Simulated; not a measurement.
# ReP3Nb4, r2SCAN: a self-consistent calculation at fixed positions

Program: an electronic-structure code (development build), plane waves with its own PAW datasets. The cell is a known structure type with other elements put in, at an estimated volume. It was generated, and needn't be a real material.

## Input

Lengths are in Å, energies in eV and positions fractional. Keys for the starting density, mixing and convergence are left out.

```yaml
crystal:
  lattice:
    - [3.878062, 0.0, 0.0]
    - [0.0, 3.878062, 0.0]
    - [0.0, 0.0, 9.80845]
  atoms:
    - { symbol: Re, position: [0.0, 0.0, 0.5] }
    - { symbol: P, position: [0.5, 0.5, 0.27771] }
    - { symbol: P, position: [0.5, 0.5, 0.72229] }
    - { symbol: P, position: [0.0, 0.0, 0.0] }
    - { symbol: Nb, position: [0.0, 0.5, 0.15339] }
    - { symbol: Nb, position: [0.5, 0.0, 0.15339] }
    - { symbol: Nb, position: [0.0, 0.5, 0.84661] }
    - { symbol: Nb, position: [0.5, 0.0, 0.84661] }
kpoints:
  mp_grid: { grid: [5, 5, 2], shift: [0.0, 0.0, 0.5] }
magnetization:
  spin_polarized: false
scf:
  occupations: { method: fermi_dirac }
  lower_state_search: "off"
hamiltonian:
  pseudopotentials: { kind: paw }
  xc: r2scan
basis:
  ecutwfc: 500
```

## Result

- Free energy: -31405.0314 eV per cell, -3925.6289 eV per atom (its zero depends on the PAW datasets)
- Energy extrapolated to zero smearing: -31404.8555 eV per cell
- Valence electrons: 82
- k-points at the start of the run: 6
- Spin: not polarised

Electrons near each atom are the smooth valence density's integral over a sphere (radii in Å: Re 1.40, P 1.39, Nb 1.40). The spheres may overlap, only waves up to 11 Å⁻¹ are summed, and the values aren't ionic charges.

| Atom | Electrons |
|---|---|
| Re 1 | 12.88 |
| P 2 | 5.37 |
| P 3 | 5.37 |
| P 4 | 5.70 |
| Nb 5 | 12.05 |
| Nb 6 | 12.05 |
| Nb 7 | 12.05 |
| Nb 8 | 12.05 |

Long-wave Fourier components of the smooth valence density, as its integral over the cell times exp(-iG·r), in electrons:

| h k l | d, Å | Re | Im |
|---|---|---|---|
| 0 0 1 | 9.808 | 16.5 | 0.00 |
| 0 0 2 | 4.904 | -5.24 | 0.00 |
| 0 1 0 | 3.878 | 7.42 | 0.00 |
| 1 0 0 | 3.878 | 7.42 | 0.00 |
| 0 1 1 | 3.606 | -6.29 | 0.00 |
| 0 1 -1 | 3.606 | -6.29 | 0.00 |
| 1 0 1 | 3.606 | -6.29 | 0.00 |
| 1 0 -1 | 3.606 | -6.29 | 0.00 |
| 0 0 3 | 3.269 | -33.9 | 0.00 |
| 0 1 2 | 3.042 | 13.8 | 0.00 |
| 0 1 -2 | 3.042 | 13.8 | 0.00 |
| 1 0 2 | 3.042 | 13.8 | 0.00 |
| 1 0 -2 | 3.042 | 13.8 | 0.00 |
| 1 1 0 | 2.742 | -12.9 | 0.00 |

This state isn't known to be the ground state.
